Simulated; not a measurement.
# Se8La4Cu4, a composed functional: a self-consistent calculation at fixed positions

Program: an electronic-structure code (development build), plane waves with its own PAW datasets. The cell matches entry 1532579 of the Crystallography Open Database, at 1.048 times its volume per atom.

## Input

Lengths are in Å, energies in eV and positions fractional. Keys for the starting density, mixing and convergence are left out.

```yaml
crystal:
  lattice:
    - [6.922432, 0.0, 0.0]
    - [0.0, 7.702122, 0.0]
    - [-0.964652, 0.0, 7.255794]
  atoms:
    - { symbol: Se, position: [0.58664, 0.27418, 0.00057] }
    - { symbol: Se, position: [0.41336, 0.77418, 0.49943] }
    - { symbol: Se, position: [0.41336, 0.72582, 0.99943] }
    - { symbol: Se, position: [0.58664, 0.22582, 0.50057] }
    - { symbol: La, position: [0.30828, 0.04995, 0.19935] }
    - { symbol: La, position: [0.69172, 0.54995, 0.30065] }
    - { symbol: La, position: [0.69172, 0.95005, 0.80065] }
    - { symbol: La, position: [0.30828, 0.45005, 0.69935] }
    - { symbol: Se, position: [0.09587, 0.38951, 0.27735] }
    - { symbol: Se, position: [0.90413, 0.88951, 0.22265] }
    - { symbol: Se, position: [0.90413, 0.61049, 0.72265] }
    - { symbol: Se, position: [0.09587, 0.11049, 0.77735] }
    - { symbol: Cu, position: [0.072, 0.6621, 0.0522] }
    - { symbol: Cu, position: [0.928, 0.1621, 0.4478] }
    - { symbol: Cu, position: [0.928, 0.3379, 0.9478] }
    - { symbol: Cu, position: [0.072, 0.8379, 0.5522] }
kpoints:
  mp_grid: { grid: [3, 3, 3], shift: [0.0, 0.5, 0.0] }
magnetization:
  spin_polarized: false
scf:
  occupations: { method: fermi_dirac, width: 0.0388 }
  lower_state_search: "off"
hamiltonian:
  pseudopotentials: { kind: paw }
  xc: { exchange: { rpbe: 0.18, pbe: 0.82 }, correlation: pbesol }
basis:
  ecutwfc: 420
```

## Result

- Free energy: -95410.6733 eV per cell, -5963.1671 eV per atom (its zero depends on the PAW datasets)
- Energy extrapolated to zero smearing: -95410.6733 eV per cell
- Valence electrons: 248
- k-points at the start of the run: 10
- Spin: not polarised

Electrons near each atom are the smooth valence density's integral over a sphere (radii in Å: Se 1.40, La 1.40, Cu 1.40). The spheres may overlap, only waves up to 11 Å⁻¹ are summed, and the values aren't ionic charges.

| Atom | Electrons |
|---|---|
| Se 1 | 15.16 |
| Se 2 | 15.16 |
| Se 3 | 15.16 |
| Se 4 | 15.16 |
| La 5 | 8.16 |
| La 6 | 8.16 |
| La 7 | 8.16 |
| La 8 | 8.16 |
| Se 9 | 15.11 |
| Se 10 | 15.11 |
| Se 11 | 15.11 |
| Se 12 | 15.11 |
| Cu 13 | 18.42 |
| Cu 14 | 18.42 |
| Cu 15 | 18.42 |
| Cu 16 | 18.42 |

Long-wave Fourier components of the smooth valence density, as its integral over the cell times exp(-iG·r), in electrons:

| h k l | d, Å | Re | Im |
|---|---|---|---|
| 1 0 0 | 6.862 | 50.0 | 0.00 |
| 0 1 1 | 5.281 | -26.4 | 0.00 |
| 0 1 -1 | 5.281 | -26.4 | 0.00 |
| 1 1 0 | 5.124 | 25.5 | 0.00 |
| 1 -1 0 | 5.124 | -25.5 | 0.00 |
| 1 1 -1 | 4.394 | -25.5 | 0.00 |
| 1 -1 -1 | 4.394 | -25.5 | 0.00 |
| 1 1 1 | 4.004 | -12.5 | 0.00 |
| 1 -1 1 | 4.004 | -12.5 | 0.00 |
| 0 2 0 | 3.851 | -49.5 | 0.00 |
| 0 0 2 | 3.628 | 35.6 | 0.00 |
| 2 0 0 | 3.431 | 62.5 | 0.00 |
| 0 2 1 | 3.402 | 17.3 | 0.00 |
| 0 2 -1 | 3.402 | -17.3 | 0.00 |

This state isn't known to be the ground state.
